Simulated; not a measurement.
# P6PdRe2, PBE: a self-consistent calculation at fixed positions

Program: an electronic-structure code (development build), plane waves with its own PAW datasets. The cell is a known structure type with other elements put in, then strained and with its atoms displaced. It was generated, and needn't be a real material.

## Input

Lengths are in Å, energies in eV and positions fractional. Keys for the starting density, mixing and convergence are left out.

```yaml
crystal:
  lattice:
    - [0.022752, 3.104102, 0.026087]
    - [5.68234, -1.51107, 0.002924]
    - [-1.532281, 1.46947, -8.615608]
  atoms:
    - { symbol: P, position: [0.007469, 0.796915, 0.750763] }
    - { symbol: P, position: [0.011529, 0.227298, 0.240056] }
    - { symbol: Pd, position: [0.001589, 0.002796, 0.018999] }
    - { symbol: P, position: [0.777213, 0.70017, 0.125771] }
    - { symbol: P, position: [0.209244, 0.31207, 0.875697] }
    - { symbol: Re, position: [0.301113, 0.920634, 0.291967] }
    - { symbol: Re, position: [0.63622, 0.088519, 0.717227] }
    - { symbol: P, position: [0.324408, 0.226112, 0.543104] }
    - { symbol: P, position: [0.657781, 0.775146, 0.467188] }
kpoints:
  mp_grid: { grid: [6, 3, 2], shift: [0.0, 0.5, 0.5] }
magnetization:
  spin_polarized: false
scf:
  occupations: { method: fermi_dirac }
  lower_state_search: "off"
hamiltonian:
  pseudopotentials: { kind: paw }
  xc: pbe
basis:
  ecutwfc: 420
```

## Result

- Free energy: -33241.2664 eV per cell, -3693.4740 eV per atom (its zero depends on the PAW datasets)
- Energy extrapolated to zero smearing: -33241.2049 eV per cell
- Valence electrons: 78
- k-points at the start of the run: 18
- Spin: not polarised

Electrons near each atom are the smooth valence density's integral over a sphere (radii in Å: P 1.39, Pd 1.40, Re 1.40). The spheres may overlap, only waves up to 11 Å⁻¹ are summed, and the values aren't ionic charges.

| Atom | Electrons |
|---|---|
| P 1 | 4.80 |
| P 2 | 4.91 |
| Pd 3 | 17.98 |
| P 4 | 5.14 |
| P 5 | 4.92 |
| Re 6 | 14.15 |
| Re 7 | 14.33 |
| P 8 | 4.65 |
| P 9 | 4.60 |

Long-wave Fourier components of the smooth valence density, as its integral over the cell times exp(-iG·r), in electrons:

| h k l | d, Å | Re | Im |
|---|---|---|---|
| 0 0 1 | 8.623 | 8.39 | -1.58 |
| 0 1 0 | 5.602 | 37.2 | -0.90 |
| 0 1 -1 | 5.135 | -3.51 | 0.98 |
| 0 1 1 | 4.355 | 17.8 | -2.20 |
| 0 0 2 | 4.312 | -6.30 | -2.96 |
| 0 1 -2 | 3.757 | -0.38 | 3.08 |
| 0 1 2 | 3.155 | -4.25 | -1.68 |
| 1 0 0 | 2.988 | 6.08 | -2.00 |
| 1 -1 1 | 2.954 | 8.90 | -2.06 |
| 1 0 1 | 2.924 | 4.80 | -3.31 |
| 1 -1 0 | 2.923 | 3.87 | -2.69 |
| 0 0 3 | 2.874 | 15.7 | -4.64 |
| 0 2 -1 | 2.816 | -0.46 | 1.23 |
| 0 2 0 | 2.801 | 10.9 | -0.25 |

This state isn't known to be the ground state.
